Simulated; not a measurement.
# Pd2Be4, a composed functional: a self-consistent calculation at fixed positions

Program: an electronic-structure code (development build), plane waves with its own PAW datasets. The cell is a known structure type with other elements put in, at an estimated volume. It was generated, and needn't be a real material.

## Input

Lengths are in Å, energies in eV and positions fractional. Keys for the starting density, mixing and convergence are left out.

```yaml
crystal:
  lattice:
    - [-2.51584, 2.51584, 2.141671]
    - [2.51584, -2.51584, 2.141671]
    - [2.51584, 2.51584, -2.141671]
  atoms:
    - { symbol: Pd, position: [0.25, 0.25, 0.0] }
    - { symbol: Pd, position: [0.75, 0.75, 0.0] }
    - { symbol: Be, position: [0.6636, 0.1636, 0.8272] }
    - { symbol: Be, position: [0.1636, 0.3364, 0.5] }
    - { symbol: Be, position: [0.3364, 0.8364, 0.1728] }
    - { symbol: Be, position: [0.8364, 0.6636, 0.5] }
kpoints:
  mp_grid: { grid: [3, 3, 3], shift: [0, 0, 0] }
magnetization:
  spin_polarized: false
scf:
  occupations: { method: fermi_dirac }
hamiltonian:
  pseudopotentials: { kind: paw }
  xc:
    exchange: pbe
    correlation: pbe
    exx: [{ coeff: 0.367, omega: 0.573 }, { coeff: 0.072 }]
basis:
  ecutwfc: 420
```

## Result

The hybrid ran on the mesh above. Its free energy and density were then corrected to a 6×6×5 mesh, by adding the change that a PBE run showed between the two meshes.

- Free energy: -14319.5626 eV per cell, -2386.5938 eV per atom (its zero depends on the PAW datasets)
- Valence electrons: 44
- k-points at the start of the run: 6
- Spin: not polarised

Electrons near each atom are the smooth valence density's integral over a sphere (radii in Å: Pd 1.40, Be 1.31). The spheres may overlap, only waves up to 11 Å⁻¹ are summed, and the values aren't ionic charges.

| Atom | Electrons |
|---|---|
| Pd 1 | 18.97 |
| Pd 2 | 18.97 |
| Be 3 | 2.76 |
| Be 4 | 2.76 |
| Be 5 | 2.76 |
| Be 6 | 2.76 |

Long-wave Fourier components of the smooth valence density, as its integral over the cell times exp(-iG·r), in electrons:

| h k l | d, Å | Re | Im |
|---|---|---|---|
| 0 0 1 | 3.558 | 25.4 | 0.00 |
| 1 -1 0 | 3.558 | 25.4 | 0.00 |
| 1 -1 1 | 2.516 | 19.1 | 0.00 |
| 1 -1 -1 | 2.516 | 19.1 | 0.00 |
| 1 1 -1 | 2.142 | -15.8 | 0.00 |
| 0 1 1 | 1.992 | 0.11 | 0.00 |
| 0 1 -2 | 1.992 | -0.11 | 0.00 |
| 1 0 1 | 1.992 | -0.11 | 0.00 |
| 1 0 -2 | 1.992 | 0.11 | 0.00 |
| 1 -2 0 | 1.992 | -0.10 | 0.00 |
| 1 -2 1 | 1.992 | 0.10 | 0.00 |
| 2 -1 0 | 1.992 | 0.10 | 0.00 |
| 2 -1 -1 | 1.992 | -0.10 | 0.00 |
| 0 2 -1 | 1.835 | -12.7 | 0.00 |

This state isn't known to be the ground state.
